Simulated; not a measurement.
# Dy6Al2C6, r2SCAN: a self-consistent calculation at fixed positions

Program: an electronic-structure code (development build), plane waves with its own PAW datasets. The cell is a known structure type with other elements put in, at an estimated volume. It was generated, and needn't be a real material.

## Input

Lengths are in Å, energies in eV and positions fractional. Keys for the starting density, mixing and convergence are left out.

```yaml
crystal:
  lattice:
    - [7.132967, 0.0, 0.0]
    - [0.0, 3.619176, 0.0]
    - [0.0, 0.0, 10.110688]
  atoms:
    - { symbol: Dy, position: [0.49213, 0.5, 0.19895] }
    - { symbol: Dy, position: [0.00787, 0.5, 0.19895] }
    - { symbol: Dy, position: [0.99213, 0.5, 0.80105] }
    - { symbol: Dy, position: [0.50787, 0.5, 0.80105] }
    - { symbol: Dy, position: [0.25, 0.0, 0.45824] }
    - { symbol: Dy, position: [0.75, 0.0, 0.54176] }
    - { symbol: Al, position: [0.25, 0.0, 0.0068] }
    - { symbol: Al, position: [0.75, 0.0, 0.9932] }
    - { symbol: C, position: [0.4911, 0.5, 0.5655] }
    - { symbol: C, position: [0.0089, 0.5, 0.5655] }
    - { symbol: C, position: [0.9911, 0.5, 0.4345] }
    - { symbol: C, position: [0.5089, 0.5, 0.4345] }
    - { symbol: C, position: [0.25, 0.0, 0.2093] }
    - { symbol: C, position: [0.75, 0.0, 0.7907] }
kpoints:
  mp_grid: { grid: [3, 5, 2], shift: [0.5, 0.5, 0.5] }
magnetization:
  spin_polarized: false
scf:
  occupations: { method: fermi_dirac }
  lower_state_search: standard
hamiltonian:
  pseudopotentials: { kind: paw }
  xc: r2scan
basis:
  ecutwfc: 500
```

## Result

- Free energy: -66277.1778 eV per cell, -4734.0841 eV per atom (its zero depends on the PAW datasets)
- Energy extrapolated to zero smearing: -66276.3275 eV per cell
- Valence electrons: 150
- k-points at the start of the run: 6
- Spin: not polarised

Electrons near each atom are the smooth valence density's integral over a sphere (radii in Å: Dy 1.40, Al 1.40, C 1.06). The spheres may overlap, only waves up to 11 Å⁻¹ are summed, and the values aren't ionic charges.

| Atom | Electrons |
|---|---|
| Dy 1 | 17.89 |
| Dy 2 | 17.89 |
| Dy 3 | 17.89 |
| Dy 4 | 17.89 |
| Dy 5 | 17.87 |
| Dy 6 | 17.87 |
| Al 7 | 2.13 |
| Al 8 | 2.13 |
| C 9 | 4.20 |
| C 10 | 4.20 |
| C 11 | 4.20 |
| C 12 | 4.20 |
| C 13 | 3.73 |
| C 14 | 3.73 |

Long-wave Fourier components of the smooth valence density, as its integral over the cell times exp(-iG·r), in electrons:

| h k l | d, Å | Re | Im |
|---|---|---|---|
| 0 0 1 | 10.111 | -19.5 | 0.00 |
| 1 0 1 | 5.829 | -19.1 | 0.00 |
| 1 0 -1 | 5.829 | 19.1 | 0.00 |
| 0 0 2 | 5.055 | -17.9 | 0.00 |
| 1 0 2 | 4.125 | 9.65 | 0.00 |
| 1 0 -2 | 4.125 | -9.65 | 0.00 |
| 0 1 0 | 3.619 | -31.9 | 0.00 |
| 2 0 0 | 3.567 | 31.4 | 0.00 |
| 0 1 1 | 3.408 | -30.9 | 0.00 |
| 0 1 -1 | 3.408 | -30.9 | 0.00 |
| 0 0 3 | 3.370 | -69.3 | 0.00 |
| 2 0 1 | 3.363 | 30.7 | 0.00 |
| 2 0 -1 | 3.363 | 30.7 | 0.00 |
| 1 1 1 | 3.075 | -9.36 | 0.00 |

This state isn't known to be the ground state.
